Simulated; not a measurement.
# YRu2Ge2, r2SCAN with spin-orbit coupling: a self-consistent calculation at fixed positions

Program: an electronic-structure code (development build), plane waves with its own PAW datasets. The cell matches entry 1538035 of the Crystallography Open Database, at 1.025 times its volume per atom.

## Input

Lengths are in Å, energies in eV and positions fractional. Keys for the starting density, mixing and convergence are left out.

```yaml
crystal:
  lattice:
    - [0.0, 4.260266, 0.0]
    - [4.260266, 0.0, 0.0]
    - [2.130133, 2.130133, -4.959554]
  atoms:
    - { symbol: "Y", position: [0.0, 0.0, 0.0] }
    - { symbol: Ru, position: [0.75, 0.25, 0.5], spin: 2, spin_axis: [0.36709, 0.36709, -0.85469] }
    - { symbol: Ru, position: [0.25, 0.75, 0.5], spin: 2, spin_axis: [0.36709, 0.36709, -0.85469] }
    - { symbol: Ge, position: [0.371, 0.371, 0.258] }
    - { symbol: Ge, position: [0.629, 0.629, 0.742] }
kpoints:
  mp_grid: { grid: [5, 5, 4], shift: [0.0, 0.0, 0.5] }
magnetization:
  noncollinear: true
  spin_orbit: true
scf:
  occupations: { method: fermi_dirac, width: 0.0197 }
hamiltonian:
  pseudopotentials: { kind: paw_fr }
  xc: r2scan
basis:
  ecutwfc: 500
```

## Result

- Free energy: -24227.3600 eV per cell, -4845.4720 eV per atom (its zero depends on the PAW datasets)
- Energy extrapolated to zero smearing: -24227.3590 eV per cell
- Valence electrons: 71
- k-points at the start of the run: 30
- Spin: spinor wavefunctions, with every site's spin moment under 0.01 μB

Electrons near each atom are the smooth valence density's integral over a sphere (radii in Å: Y 1.40, Ru 1.40, Ge 1.40). The spheres may overlap, only waves up to 11 Å⁻¹ are summed, and the values aren't ionic charges.

| Atom | Electrons |
|---|---|
| Y 1 | 8.69 |
| Ru 2 | 15.38 |
| Ru 3 | 15.38 |
| Ge 4 | 13.52 |
| Ge 5 | 13.52 |

Long-wave Fourier components of the smooth valence density, as its integral over the cell times exp(-iG·r), in electrons:

| h k l | d, Å | Re | Im |
|---|---|---|---|
| 0 0 1 | 4.960 | -19.7 | 0.00 |
| 0 1 0 | 3.914 | -8.47 | 0.00 |
| 0 1 1 | 3.914 | -8.47 | 0.00 |
| 1 0 0 | 3.914 | -8.47 | 0.00 |
| 1 0 1 | 3.914 | -8.47 | 0.00 |
| 1 1 1 | 3.013 | 5.17 | 0.00 |
| 1 -1 0 | 3.013 | 5.17 | 0.00 |
| 0 1 2 | 2.612 | 17.8 | 0.00 |
| 0 1 -1 | 2.612 | 17.8 | 0.00 |
| 1 0 2 | 2.612 | 17.8 | 0.00 |
| 1 0 -1 | 2.612 | 17.8 | 0.00 |
| 1 1 0 | 2.575 | 19.9 | 0.00 |
| 1 1 2 | 2.575 | 19.9 | 0.00 |
| 1 -1 1 | 2.575 | 19.9 | 0.00 |

This state isn't known to be the ground state.
